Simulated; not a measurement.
# Co2VGa, HSE06: a self-consistent calculation at fixed positions

Program: an electronic-structure code (development build), plane waves with its own PAW datasets. The cell is strained, with displaced atoms. It was generated, and needn't be a real material.

## Input

Lengths are in Å, energies in eV and positions fractional. Keys for the starting density, mixing and convergence are left out.

```yaml
crystal:
  lattice:
    - [-0.006327, 2.823113, 2.8431]
    - [2.818812, -0.010013, 2.846787]
    - [2.810415, 2.818402, -0.001616]
  atoms:
    - { symbol: Co, position: [0.254545, 0.296804, 0.185576], spin: 3.0 }
    - { symbol: Co, position: [0.767867, 0.690513, 0.754366], spin: -3.0 }
    - { symbol: V, position: [0.489453, 0.539856, 0.5153], spin: 2.0 }
    - { symbol: Ga, position: [0.977252, 0.022896, 0.980912] }
kpoints:
  mp_grid: { grid: [6, 6, 6], shift: [0, 0, 0] }
magnetization:
  spin_polarized: true
scf:
  occupations: { method: fermi_dirac, width: 0.0707 }
hamiltonian:
  pseudopotentials: { kind: paw }
  xc: hse06
basis:
  ecutwfc: 420
```

## Result

- Free energy: -16942.9240 eV per cell, -4235.7310 eV per atom (its zero depends on the PAW datasets)
- Energy extrapolated to zero smearing: -16942.9190 eV per cell
- Valence electrons: 60
- k-points at the start of the run: 112
- Spin: collinear
- Total spin moment of the cell: about -2.0 μB

Electrons near each atom are the smooth valence density's integral over a sphere (radii in Å: Co 1.39, V 1.40, Ga 1.40). The spheres may overlap, only waves up to 11 Å⁻¹ are summed, and the values aren't ionic charges. The spin moments are the program's own, from other spheres that don't overlap.

| Atom | Electrons | Spin moment, μB |
|---|---|---|
| Co 1 | 17.25 | -1.44 |
| Co 2 | 17.33 | -1.40 |
| V 3 | 12.78 | 0.53 |
| Ga 4 | 12.77 | 0.01 |

Long-wave Fourier components of the smooth valence density, as the integral over the cell of the density times exp(-iG·r), in electrons:

| h k l | d, Å | Re | Im |
|---|---|---|---|
| 0 1 0 | 3.276 | -7.81 | 0.50 |
| 1 0 0 | 3.270 | 1.76 | 0.70 |
| 0 0 1 | 3.263 | 6.29 | 3.09 |
| 1 1 1 | 3.260 | 3.00 | 3.92 |
| 1 1 0 | 2.846 | -6.85 | -0.77 |
| 1 0 1 | 2.826 | -7.09 | -0.75 |
| 0 1 1 | 2.818 | -7.42 | -8.49 |
| 0 1 -1 | 2.007 | 28.4 | -5.12 |
| 2 1 1 | 2.003 | 31.2 | 2.29 |
| 1 2 1 | 2.003 | 29.0 | 0.45 |
| 1 0 -1 | 2.002 | 30.6 | -3.76 |
| 1 -1 0 | 2.001 | 29.6 | 1.75 |
| 1 1 2 | 1.990 | 29.6 | 6.01 |
| 1 2 0 | 1.715 | 11.5 | 1.15 |

This state isn't known to be the ground state.
